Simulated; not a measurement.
# Cd2CO6, r2SCAN: a self-consistent calculation at fixed positions

Program: an electronic-structure code (development build), plane waves with its own PAW datasets. The cell is a crystal's, with a point defect. It was generated, and needn't be a real material.

## Input

Lengths are in Å, energies in eV and positions fractional. Keys for the starting density, mixing and convergence are left out.

```yaml
crystal:
  lattice:
    - [2.589172, 4.339378, 0.086149]
    - [-2.523656, 4.301552, 0.021625]
    - [-2.474263, 1.489931, 5.321192]
  atoms:
    - { symbol: Cd, position: [0.016576, 0.007164, 0.996235] }
    - { symbol: Cd, position: [0.468998, 0.010908, 0.490753] }
    - { symbol: C, position: [0.270228, 0.501615, 0.760217] }
    - { symbol: O, position: [0.506381, 0.212065, 0.758256] }
    - { symbol: O, position: [0.220174, 0.806885, 0.724585] }
    - { symbol: O, position: [0.017539, 0.509163, 0.73786] }
    - { symbol: O, position: [0.489185, 0.723302, 0.247872] }
    - { symbol: O, position: [0.739934, 0.205589, 0.252485] }
    - { symbol: O, position: [0.000747, 0.518708, 0.205715] }
kpoints:
  mp_grid: { grid: [4, 5, 4], shift: [0.0, 0.0, 0.0] }
magnetization:
  spin_polarized: false
scf:
  occupations: { method: fermi_dirac }
  lower_state_search: "off"
hamiltonian:
  pseudopotentials: { kind: paw }
  xc: r2scan
basis:
  ecutwfc: 500
```

## Result

- Free energy: -20186.5742 eV per cell, -2242.9527 eV per atom (its zero depends on the PAW datasets)
- Energy extrapolated to zero smearing: -20186.4660 eV per cell
- Valence electrons: 80
- k-points at the start of the run: 42
- Spin: not polarised

Electrons near each atom are the smooth valence density's integral over a sphere (radii in Å: Cd 1.40, C 1.06, O 0.95). The spheres may overlap, only waves up to 11 Å⁻¹ are summed, and the values aren't ionic charges.

| Atom | Electrons |
|---|---|
| Cd 1 | 18.58 |
| Cd 2 | 18.59 |
| C 3 | 5.54 |
| O 4 | 5.81 |
| O 5 | 5.90 |
| O 6 | 5.95 |
| O 7 | 5.27 |
| O 8 | 5.31 |
| O 9 | 5.29 |

Long-wave Fourier components of the smooth valence density, as its integral over the cell times exp(-iG·r), in electrons:

| h k l | d, Å | Re | Im |
|---|---|---|---|
| 0 0 1 | 5.333 | 0.70 | 2.67 |
| 1 0 0 | 4.306 | 0.54 | -8.08 |
| 0 1 1 | 4.207 | -0.81 | -1.30 |
| 1 1 0 | 4.144 | 0.20 | 0.69 |
| 0 1 0 | 3.851 | 21.6 | -0.90 |
| 1 1 1 | 3.841 | 18.4 | -0.36 |
| 1 0 -1 | 3.817 | 18.5 | -0.32 |
| 1 0 1 | 3.021 | 37.5 | 3.80 |
| 0 1 2 | 2.937 | 35.6 | 2.57 |
| 1 1 -1 | 2.899 | 32.7 | 0.67 |
| 0 0 2 | 2.667 | -0.10 | -1.28 |
| 1 1 2 | 2.602 | -0.82 | -6.35 |
| 0 1 -1 | 2.593 | -1.39 | 0.24 |
| 1 -1 -1 | 2.556 | 15.0 | 2.66 |

This state isn't known to be the ground state.
